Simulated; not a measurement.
# N4Al8C3, r2SCAN: a self-consistent calculation at fixed positions

Program: an electronic-structure code (development build), plane waves with its own PAW datasets. The cell is a known structure type with other elements put in, at an estimated volume, with no exact symmetry. It was generated, and needn't be a real material.

## Input

Lengths are in Å, energies in eV and positions fractional. Keys for the starting density, mixing and convergence are left out.

```yaml
crystal:
  lattice:
    - [3.23700181, -0.00028934, -0.00098077]
    - [-1.61875183, 2.80281306, 0.00038013]
    - [-0.00543761, -1.86917128, 18.49964736]
  atoms:
    - { symbol: "N", position: [0.110665, 0.156122, 0.306494] }
    - { symbol: "N", position: [0.858232, 0.827018, 0.69965] }
    - { symbol: Al, position: [0.210975, 0.378781, 0.454931] }
    - { symbol: Al, position: [0.858655, 0.727902, 0.53977] }
    - { symbol: "N", position: [0.751406, 0.433569, 0.155841] }
    - { symbol: "N", position: [0.233628, 0.528994, 0.829325] }
    - { symbol: Al, position: [0.756165, 0.516823, 0.331001] }
    - { symbol: Al, position: [0.277558, 0.382452, 0.67257] }
    - { symbol: C, position: [0.809254, 0.67641, 0.427391] }
    - { symbol: C, position: [0.169373, 0.409402, 0.568637] }
    - { symbol: Al, position: [0.716419, 0.378172, 0.064641] }
    - { symbol: Al, position: [0.312495, 0.613987, 0.941637] }
    - { symbol: Al, position: [0.041227, 0.164619, 0.186136] }
    - { symbol: Al, position: [0.027771, 0.912268, 0.808844] }
    - { symbol: C, position: [0.979225, 0.028528, 0.993185] }
kpoints:
  mp_grid: { grid: [6, 6, 1], shift: [0.0, 0.0, 0.5] }
magnetization:
  spin_polarized: false
scf:
  occupations: { method: gaussian, width: 0.0777 }
  lower_state_search: "off"
hamiltonian:
  pseudopotentials: { kind: paw }
  xc: r2scan
basis:
  ecutwfc: 500
```

## Result

- Free energy: -6624.0473 eV per cell, -441.6032 eV per atom (its zero depends on the PAW datasets)
- Energy extrapolated to zero smearing: -6624.0427 eV per cell
- Valence electrons: 56
- k-points at the start of the run: 20
- Spin: not polarised

Electrons near each atom are the smooth valence density's integral over a sphere (radii in Å: N 1.02, Al 1.40, C 1.06). The spheres may overlap, only waves up to 11 Å⁻¹ are summed, and the values aren't ionic charges.

| Atom | Electrons |
|---|---|
| N 1 | 5.02 |
| N 2 | 5.16 |
| Al 3 | 3.46 |
| Al 4 | 3.40 |
| N 5 | 5.25 |
| N 6 | 5.13 |
| Al 7 | 3.46 |
| Al 8 | 3.52 |
| C 9 | 4.31 |
| C 10 | 4.16 |
| Al 11 | 3.00 |
| Al 12 | 2.58 |
| Al 13 | 2.98 |
| Al 14 | 3.39 |
| C 15 | 3.89 |

Long-wave Fourier components of the smooth valence density, as its integral over the cell times exp(-iG·r), in electrons:

| h k l | d, Å | Re | Im |
|---|---|---|---|
| 0 0 1 | 18.500 | -2.24 | 0.28 |
| 0 0 2 | 9.250 | -1.71 | 0.31 |
| 0 0 3 | 6.167 | -0.15 | -1.94 |
| 0 0 4 | 4.625 | -0.48 | -0.45 |
| 0 0 5 | 3.700 | 1.29 | 2.58 |
| 0 0 6 | 3.083 | 8.78 | 2.04 |
| 1 -1 0 | 2.800 | 9.10 | 1.76 |
| 1 0 0 | 2.799 | 10.2 | 0.90 |
| 0 1 -1 | 2.799 | 7.15 | -1.19 |
| 1 -1 1 | 2.789 | -9.45 | 0.19 |
| 1 0 -1 | 2.789 | -4.82 | 0.27 |
| 0 1 0 | 2.788 | -4.79 | -0.27 |
| 1 -1 -1 | 2.748 | 2.42 | -0.21 |
| 0 1 -2 | 2.747 | 1.27 | -0.84 |

This state isn't known to be the ground state.
